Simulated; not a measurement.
# Na2Sc2Se4, PBE: a self-consistent calculation at fixed positions

Program: an electronic-structure code (development build), plane waves with its own PAW datasets. The cell is disordered. It was generated, and needn't be a real material.

## Input

Lengths are in Å, energies in eV and positions fractional. Keys for the starting density, mixing and convergence are left out.

```yaml
crystal:
  lattice:
    - [6.25447, -0.60783, -0.83327]
    - [-0.60855, 6.045478, -0.592819]
    - [0.042437, -0.161668, 5.536032]
  atoms:
    - { symbol: Na, position: [0.118324, 0.05205, 0.795958] }
    - { symbol: Na, position: [0.438903, 0.954055, 0.393632] }
    - { symbol: Sc, position: [0.57765, 0.717807, 0.860376] }
    - { symbol: Sc, position: [0.057656, 0.367342, 0.371217] }
    - { symbol: Se, position: [0.518991, 0.31395, 0.101013] }
    - { symbol: Se, position: [0.120111, 0.613755, 0.953689] }
    - { symbol: Se, position: [0.932517, 0.865706, 0.280859] }
    - { symbol: Se, position: [0.767865, 0.309898, 0.751205] }
kpoints:
  mp_grid: { grid: [3, 3, 4], shift: [0.0, 0.5, 0.0] }
magnetization:
  spin_polarized: false
scf:
  occupations: { method: fermi_dirac }
  lower_state_search: "off"
hamiltonian:
  pseudopotentials: { kind: paw }
  xc: pbe
basis:
  ecutwfc: 420
```

## Result

- Free energy: -29124.6347 eV per cell, -3640.5793 eV per atom (its zero depends on the PAW datasets)
- Energy extrapolated to zero smearing: -29124.5459 eV per cell
- Valence electrons: 104
- k-points at the start of the run: 19
- Spin: not polarised

Electrons near each atom are the smooth valence density's integral over a sphere (radii in Å: Na 1.40, Sc 1.40, Se 1.40). The spheres may overlap, only waves up to 11 Å⁻¹ are summed, and the values aren't ionic charges.

| Atom | Electrons |
|---|---|
| Na 1 | 8.29 |
| Na 2 | 8.29 |
| Sc 3 | 9.24 |
| Sc 4 | 9.20 |
| Se 5 | 14.91 |
| Se 6 | 14.96 |
| Se 7 | 14.95 |
| Se 8 | 14.97 |

Long-wave Fourier components of the smooth valence density, as its integral over the cell times exp(-iG·r), in electrons:

| h k l | d, Å | Re | Im |
|---|---|---|---|
| 1 0 0 | 6.167 | 9.82 | 4.64 |
| 0 1 0 | 5.935 | -4.80 | -4.62 |
| 0 0 1 | 5.434 | 17.8 | -1.07 |
| 1 -1 0 | 4.777 | -8.75 | -11.2 |
| 1 0 -1 | 4.412 | -0.38 | -2.41 |
| 0 1 -1 | 4.351 | -21.9 | 11.5 |
| 1 1 0 | 3.905 | 9.07 | 8.09 |
| 1 0 1 | 3.808 | -11.2 | -3.80 |
| 0 1 1 | 3.735 | -9.93 | -4.92 |
| 1 -1 1 | 3.603 | -4.72 | -21.4 |
| 1 -1 -1 | 3.573 | 6.90 | 2.78 |
| 1 1 -1 | 3.510 | -14.3 | 4.11 |
| 2 0 0 | 3.083 | 21.7 | -14.3 |
| 2 -1 0 | 2.990 | 5.87 | 8.69 |

This state isn't known to be the ground state.
